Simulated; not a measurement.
# LuH, a composed functional: a self-consistent calculation at fixed positions

Program: an electronic-structure code (development build), plane waves with its own PAW datasets. The cell is a known structure type with other elements put in, then strained and with its atoms displaced. It was generated, and needn't be a real material.

## Input

Lengths are in Å, energies in eV and positions fractional. Keys for the starting density, mixing and convergence are left out.

```yaml
crystal:
  lattice:
    - [0.031063, 2.51758, 2.509854]
    - [2.528703, 0.011264, 2.529653]
    - [2.514269, 2.522944, 0.025699]
  atoms:
    - { symbol: Lu, position: [0.984294, 0.959375, 0.988243] }
    - { symbol: H, position: [0.450666, 0.511874, 0.4868] }
kpoints:
  mp_grid: { grid: [6, 6, 6], shift: [0.5, 0.0, 0.5] }
magnetization:
  spin_polarized: false
scf:
  occupations: { method: fermi_dirac }
  lower_state_search: "off"
hamiltonian:
  pseudopotentials: { kind: paw }
  xc:
    exchange: { pbe: { weight: 1.0, kappa: 0.635, mu: 0.1154 } }
    correlation: { pbe: { weight: 1.0, beta: 0.0595 } }
basis:
  ecutwfc: 420
```

## Result

- Free energy: -14604.3912 eV per cell, -7302.1956 eV per atom (its zero depends on the PAW datasets)
- Energy extrapolated to zero smearing: -14604.3671 eV per cell
- Valence electrons: 26
- k-points at the start of the run: 108
- Spin: not polarised

Electrons near each atom are the smooth valence density's integral over a sphere (radii in Å: Lu 1.40, H 0.66). The spheres may overlap, only waves up to 11 Å⁻¹ are summed, and the values aren't ionic charges.

| Atom | Electrons |
|---|---|
| Lu 1 | 22.85 |
| H 2 | 0.58 |

Long-wave Fourier components of the smooth valence density, as its integral over the cell times exp(-iG·r), in electrons:

| h k l | d, Å | Re | Im |
|---|---|---|---|
| 1 1 1 | 2.924 | 14.7 | 6.81 |
| 0 1 0 | 2.906 | 15.6 | 4.32 |
| 0 0 1 | 2.884 | 16.1 | 1.18 |
| 1 0 0 | 2.876 | 16.0 | 1.44 |
| 1 0 1 | 2.515 | 15.5 | 2.84 |
| 1 1 0 | 2.507 | 14.8 | 5.40 |
| 0 1 1 | 2.506 | 15.0 | 4.90 |
| 1 2 1 | 1.788 | 8.93 | 7.08 |
| 1 1 2 | 1.781 | 9.98 | 5.44 |
| 2 1 1 | 1.777 | 9.78 | 5.73 |
| 0 1 -1 | 1.773 | 11.1 | 1.93 |
| 1 -1 0 | 1.769 | 11.1 | -1.59 |
| 1 0 -1 | 1.756 | 11.1 | 0.34 |
| 1 2 2 | 1.522 | 6.18 | 5.95 |

This state isn't known to be the ground state.
